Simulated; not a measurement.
# KBrO3, a composed functional: a self-consistent calculation at fixed positions

Program: an electronic-structure code (development build), plane waves with its own PAW datasets. The cell is strained, with displaced atoms. It was generated, and needn't be a real material.

## Input

Lengths are in Å, energies in eV and positions fractional. Keys for the starting density, mixing and convergence are left out.

```yaml
crystal:
  lattice:
    - [4.464738, 0.070293, -0.055107]
    - [0.381568, 4.407623, -0.116358]
    - [0.261163, 0.17972, 4.377792]
  atoms:
    - { symbol: K, position: [0.966139, 0.001042, 0.968202] }
    - { symbol: Br, position: [0.50721, 0.507728, 0.513831] }
    - { symbol: O, position: [0.575385, 0.589858, 0.134511] }
    - { symbol: O, position: [0.128442, 0.604516, 0.604175] }
    - { symbol: O, position: [0.564523, 0.138988, 0.578274] }
kpoints:
  mp_grid: { grid: [4, 4, 4], shift: [0.5, 0.5, 0.0] }
magnetization:
  spin_polarized: false
scf:
  occupations: { method: fermi_dirac }
  lower_state_search: "off"
hamiltonian:
  pseudopotentials: { kind: paw }
  xc: { exchange: r2scan, correlation: pbe }
basis:
  ecutwfc: 500
```

## Result

- Free energy: -6035.6943 eV per cell, -1207.1389 eV per atom (its zero depends on the PAW datasets)
- Energy extrapolated to zero smearing: -6035.6943 eV per cell
- Valence electrons: 34
- k-points at the start of the run: 32
- Spin: not polarised

Electrons near each atom are the smooth valence density's integral over a sphere (radii in Å: K 1.40, Br 1.40, O 0.95). The spheres may overlap, only waves up to 11 Å⁻¹ are summed, and the values aren't ionic charges.

| Atom | Electrons |
|---|---|
| K 1 | 7.87 |
| Br 2 | 7.84 |
| O 3 | 5.70 |
| O 4 | 5.70 |
| O 5 | 5.78 |

Long-wave Fourier components of the smooth valence density, as the integral over the cell of the density times exp(-iG·r), in electrons:

| h k l | d, Å | Re | Im |
|---|---|---|---|
| 1 0 0 | 4.438 | -3.64 | 2.30 |
| 0 1 0 | 4.402 | -2.86 | 2.25 |
| 0 0 1 | 4.384 | -3.03 | 3.47 |
| 1 1 0 | 3.297 | 8.79 | 5.97 |
| 1 0 1 | 3.193 | 8.86 | 7.21 |
| 0 1 1 | 3.130 | 7.31 | 5.14 |
| 0 1 -1 | 3.083 | 3.52 | -0.54 |
| 1 0 -1 | 3.049 | 3.40 | -0.41 |
| 1 -1 0 | 2.978 | 3.31 | 0.14 |
| 1 1 1 | 2.694 | -1.89 | -9.19 |
| 1 1 -1 | 2.579 | 12.1 | -6.43 |
| 1 -1 1 | 2.487 | 11.5 | -3.63 |
| 1 -1 -1 | 2.440 | 10.2 | 7.92 |
| 2 0 0 | 2.219 | 8.48 | -7.52 |

This state isn't known to be the ground state.
